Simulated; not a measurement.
# Pt5Sr, PBE: a self-consistent calculation at fixed positions

Program: an electronic-structure code (development build), plane waves with its own PAW datasets. The cell matches entry 1523823 of the Crystallography Open Database, at 0.980 times its volume per atom.

## Input

Lengths are in Å, energies in eV and positions fractional. Keys for the starting density, mixing and convergence are left out.

```yaml
crystal:
  lattice:
    - [5.360586, 0.0, 0.0]
    - [-2.680293, 4.642404, 0.0]
    - [0.0, 0.0, 4.334556]
  atoms:
    - { symbol: Pt, position: [0.5, 0.0, 0.5] }
    - { symbol: Pt, position: [0.5, 0.5, 0.5] }
    - { symbol: Pt, position: [0.0, 0.5, 0.5] }
    - { symbol: Pt, position: [0.3333, 0.6667, 0.0] }
    - { symbol: Pt, position: [0.6666, 0.3333, 0.0] }
    - { symbol: Sr, position: [0.0, 0.0, 0.0] }
kpoints:
  mp_grid: { grid: [4, 4, 4], shift: [0.0, 0.0, 0.5] }
magnetization:
  spin_polarized: false
scf:
  occupations: { method: fermi_dirac }
  lower_state_search: "off"
hamiltonian:
  pseudopotentials: { kind: paw }
  xc: pbe
basis:
  ecutwfc: 420
```

## Result

- Free energy: -66162.4017 eV per cell, -11027.0669 eV per atom (its zero depends on the PAW datasets)
- Energy extrapolated to zero smearing: -66162.3500 eV per cell
- Valence electrons: 100
- k-points at the start of the run: 14
- Spin: not polarised

Electrons near each atom are the smooth valence density's integral over a sphere (radii in Å: Pt 1.40, Sr 1.40). The spheres may overlap, only waves up to 11 Å⁻¹ are summed, and the values aren't ionic charges.

| Atom | Electrons |
|---|---|
| Pt 1 | 17.18 |
| Pt 2 | 17.18 |
| Pt 3 | 17.18 |
| Pt 4 | 17.15 |
| Pt 5 | 17.15 |
| Sr 6 | 8.13 |

Long-wave Fourier components of the smooth valence density, as its integral over the cell times exp(-iG·r), in electrons:

| h k l | d, Å | Re | Im |
|---|---|---|---|
| 0 1 0 | 4.642 | -21.9 | 0.00 |
| 1 0 0 | 4.642 | -21.9 | 0.00 |
| 1 -1 0 | 4.642 | -21.9 | 0.00 |
| 0 0 1 | 4.335 | -7.24 | 0.00 |
| 0 1 1 | 3.168 | 4.90 | 0.00 |
| 0 1 -1 | 3.168 | 4.90 | 0.00 |
| 1 0 1 | 3.168 | 4.89 | 0.00 |
| 1 0 -1 | 3.168 | 4.89 | 0.00 |
| 1 -1 1 | 3.168 | 4.89 | 0.00 |
| 1 -1 -1 | 3.168 | 4.89 | 0.00 |
| 1 1 0 | 2.680 | 13.4 | 0.01 |
| 1 -2 0 | 2.680 | 13.4 | 0.01 |
| 2 -1 0 | 2.680 | 13.4 | 0.01 |
| 0 2 0 | 2.321 | 19.1 | 0.00 |

This state isn't known to be the ground state.
